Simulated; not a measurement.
# Sr2H2Ga2Si2, r2SCAN: a self-consistent calculation at fixed positions

Program: an electronic-structure code (development build), plane waves with its own PAW datasets. The cell is a crystal's, with a point defect. It was generated, and needn't be a real material.

## Input

Lengths are in Å, energies in eV and positions fractional. Keys for the starting density, mixing and convergence are left out.

```yaml
crystal:
  lattice:
    - [2.124819, 3.500223, -4.97314]
    - [-2.053667, 3.498341, 0.028419]
    - [2.184384, 3.613007, 5.079846]
  atoms:
    - { symbol: Sr, position: [0.020342, 0.912699, 0.998545] }
    - { symbol: Sr, position: [0.514296, 0.007818, 0.49435] }
    - { symbol: H, position: [0.062394, 0.612307, 0.634592] }
    - { symbol: Ga, position: [0.556714, 0.728629, 0.112739] }
    - { symbol: H, position: [0.367888, 0.673428, 0.277193] }
    - { symbol: Ga, position: [0.877523, 0.638877, 0.7878] }
    - { symbol: Si, position: [0.46094, 0.335584, 0.899442] }
    - { symbol: Si, position: [0.946256, 0.33697, 0.404009] }
kpoints:
  mp_grid: { grid: [3, 5, 3], shift: [0.0, 0.0, 0.5] }
magnetization:
  spin_polarized: false
scf:
  occupations: { method: gaussian, width: 0.2815 }
  lower_state_search: "off"
hamiltonian:
  pseudopotentials: { kind: paw }
  xc: r2scan
basis:
  ecutwfc: 500
```

## Result

- Free energy: -15996.8030 eV per cell, -1999.6004 eV per atom (its zero depends on the PAW datasets)
- Energy extrapolated to zero smearing: -15996.7674 eV per cell
- Valence electrons: 56
- k-points at the start of the run: 23
- Spin: not polarised

Electrons near each atom are the smooth valence density's integral over a sphere (radii in Å: Sr 1.40, H 0.66, Ga 1.40, Si 1.40). The spheres may overlap, only waves up to 11 Å⁻¹ are summed, and the values aren't ionic charges.

| Atom | Electrons |
|---|---|
| Sr 1 | 8.36 |
| Sr 2 | 8.18 |
| H 3 | 0.58 |
| Ga 4 | 12.35 |
| H 5 | 0.69 |
| Ga 6 | 12.53 |
| Si 7 | 3.25 |
| Si 8 | 2.98 |

Long-wave Fourier components of the smooth valence density, as the integral over the cell of the density times exp(-iG·r), in electrons:

| h k l | d, Å | Re | Im |
|---|---|---|---|
| 0 0 1 | 5.977 | 10.8 | 3.42 |
| 1 0 0 | 5.855 | -2.45 | 11.1 |
| 1 0 -1 | 5.025 | 8.35 | -10.9 |
| 0 1 1 | 3.780 | -3.63 | 6.67 |
| 1 1 0 | 3.743 | -12.2 | -5.17 |
| 1 0 1 | 3.658 | -1.57 | 15.1 |
| 0 1 0 | 3.569 | -0.12 | 18.4 |
| 1 1 1 | 3.526 | -2.66 | -11.9 |
| 1 0 -2 | 3.071 | -6.81 | -15.3 |
| 2 0 -1 | 3.021 | 16.8 | 1.17 |
| 0 0 2 | 2.988 | 2.39 | -2.84 |
| 2 0 0 | 2.928 | 17.7 | 2.42 |
| 0 1 2 | 2.917 | 20.5 | -5.50 |
| 1 -1 -1 | 2.912 | -2.53 | 1.19 |

This state isn't known to be the ground state.
